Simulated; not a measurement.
# Sb2Pd, PBE: a self-consistent calculation at fixed positions

Program: an electronic-structure code (development build), plane waves with its own PAW datasets. The cell is a known structure type with other elements put in, at an estimated volume. It was generated, and needn't be a real material.

## Input

Lengths are in Å, energies in eV and positions fractional. Keys for the starting density, mixing and convergence are left out.

```yaml
crystal:
  lattice:
    - [4.117742, 0.0, 0.0]
    - [-2.058871, 3.56607, 0.0]
    - [0.0, 0.0, 4.616068]
  atoms:
    - { symbol: Sb, position: [0.3333, 0.6667, 0.5] }
    - { symbol: Sb, position: [0.6666, 0.3333, 0.5] }
    - { symbol: Pd, position: [0.0, 0.0, 0.0] }
kpoints:
  mp_grid: { grid: [5, 5, 4], shift: [0.0, 0.0, 0.0] }
magnetization:
  spin_polarized: false
scf:
  occupations: { method: gaussian, width: 0.018 }
  lower_state_search: "off"
hamiltonian:
  pseudopotentials: { kind: paw }
  xc: pbe
basis:
  ecutwfc: 420
```

## Result

- Free energy: -19935.8414 eV per cell, -6645.2805 eV per atom (its zero depends on the PAW datasets)
- Energy extrapolated to zero smearing: -19935.8410 eV per cell
- Valence electrons: 48
- k-points at the start of the run: 27
- Spin: not polarised

Electrons near each atom are the smooth valence density's integral over a sphere (radii in Å: Sb 1.40, Pd 1.40). The spheres may overlap, only waves up to 11 Å⁻¹ are summed, and the values aren't ionic charges.

| Atom | Electrons |
|---|---|
| Sb 1 | 13.69 |
| Sb 2 | 13.69 |
| Pd 3 | 17.07 |

Long-wave Fourier components of the smooth valence density, as its integral over the cell times exp(-iG·r), in electrons:

| h k l | d, Å | Re | Im |
|---|---|---|---|
| 0 0 1 | 4.616 | -8.25 | 0.00 |
| 0 1 0 | 3.566 | 3.09 | 0.00 |
| 1 0 0 | 3.566 | 3.08 | 0.00 |
| 1 -1 0 | 3.566 | 3.08 | 0.00 |
| 0 1 1 | 2.822 | 19.5 | 0.00 |
| 0 1 -1 | 2.822 | 19.5 | 0.00 |
| 1 0 1 | 2.822 | 19.5 | 0.00 |
| 1 0 -1 | 2.822 | 19.5 | 0.00 |
| 1 -1 1 | 2.822 | 19.5 | 0.00 |
| 1 -1 -1 | 2.822 | 19.5 | 0.00 |
| 0 0 2 | 2.308 | 22.9 | 0.00 |
| 1 1 0 | 2.059 | 19.9 | 0.00 |
| 1 -2 0 | 2.059 | 19.9 | 0.00 |
| 2 -1 0 | 2.059 | 19.9 | 0.01 |

This state isn't known to be the ground state.
